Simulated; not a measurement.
# AgLa, LDA: a self-consistent calculation at fixed positions

Program: an electronic-structure code (development build), plane waves with its own PAW datasets. The cell is a known structure type with other elements put in, at an estimated volume, with no exact symmetry. It was generated, and needn't be a real material.

## Input

Lengths are in Å, energies in eV and positions fractional. Keys for the starting density, mixing and convergence are left out.

```yaml
crystal:
  lattice:
    - [3.79984154, -0.04061225, -0.00043915]
    - [-0.04061225, 3.86132223, -0.01928849]
    - [-0.00043915, -0.01928849, 3.92930544]
  atoms:
    - { symbol: Ag, position: [0.994892, 0.006127, 0.992883] }
    - { symbol: La, position: [0.49799, 0.494112, 0.495946] }
kpoints:
  mp_grid: { grid: [5, 5, 5], shift: [0.0, 0.0, 0.5] }
magnetization:
  spin_polarized: false
scf:
  occupations: { method: fermi_dirac }
  lower_state_search: "off"
hamiltonian:
  pseudopotentials: { kind: paw }
  xc: lda
basis:
  ecutwfc: 420
```

## Result

- Free energy: -13534.6187 eV per cell, -6767.3093 eV per atom (its zero depends on the PAW datasets)
- Energy extrapolated to zero smearing: -13534.5795 eV per cell
- Valence electrons: 30
- k-points at the start of the run: 63
- Spin: not polarised

Electrons near each atom are the smooth valence density's integral over a sphere (radii in Å: Ag 1.40, La 1.40). The spheres may overlap, only waves up to 11 Å⁻¹ are summed, and the values aren't ionic charges.

| Atom | Electrons |
|---|---|
| Ag 1 | 18.06 |
| La 2 | 8.15 |

Long-wave Fourier components of the smooth valence density, as its integral over the cell times exp(-iG·r), in electrons:

| h k l | d, Å | Re | Im |
|---|---|---|---|
| 0 0 1 | 3.929 | 9.07 | 0.52 |
| 0 1 0 | 3.861 | 9.07 | -0.78 |
| 1 0 0 | 3.799 | 9.07 | 0.40 |
| 0 1 -1 | 2.768 | 15.2 | -0.94 |
| 0 1 1 | 2.740 | 15.1 | 0.28 |
| 1 -1 0 | 2.737 | 15.0 | 0.75 |
| 1 0 -1 | 2.732 | 15.0 | -0.19 |
| 1 0 1 | 2.731 | 15.0 | 1.02 |
| 1 1 0 | 2.680 | 14.7 | 0.08 |
| 1 -1 1 | 2.253 | 7.32 | 1.10 |
| 1 -1 -1 | 2.239 | 7.35 | 0.35 |
| 1 1 -1 | 2.221 | 7.30 | -0.53 |
| 1 1 1 | 2.207 | 7.28 | 0.20 |
| 0 0 2 | 1.965 | 9.37 | 0.79 |

This state isn't known to be the ground state.
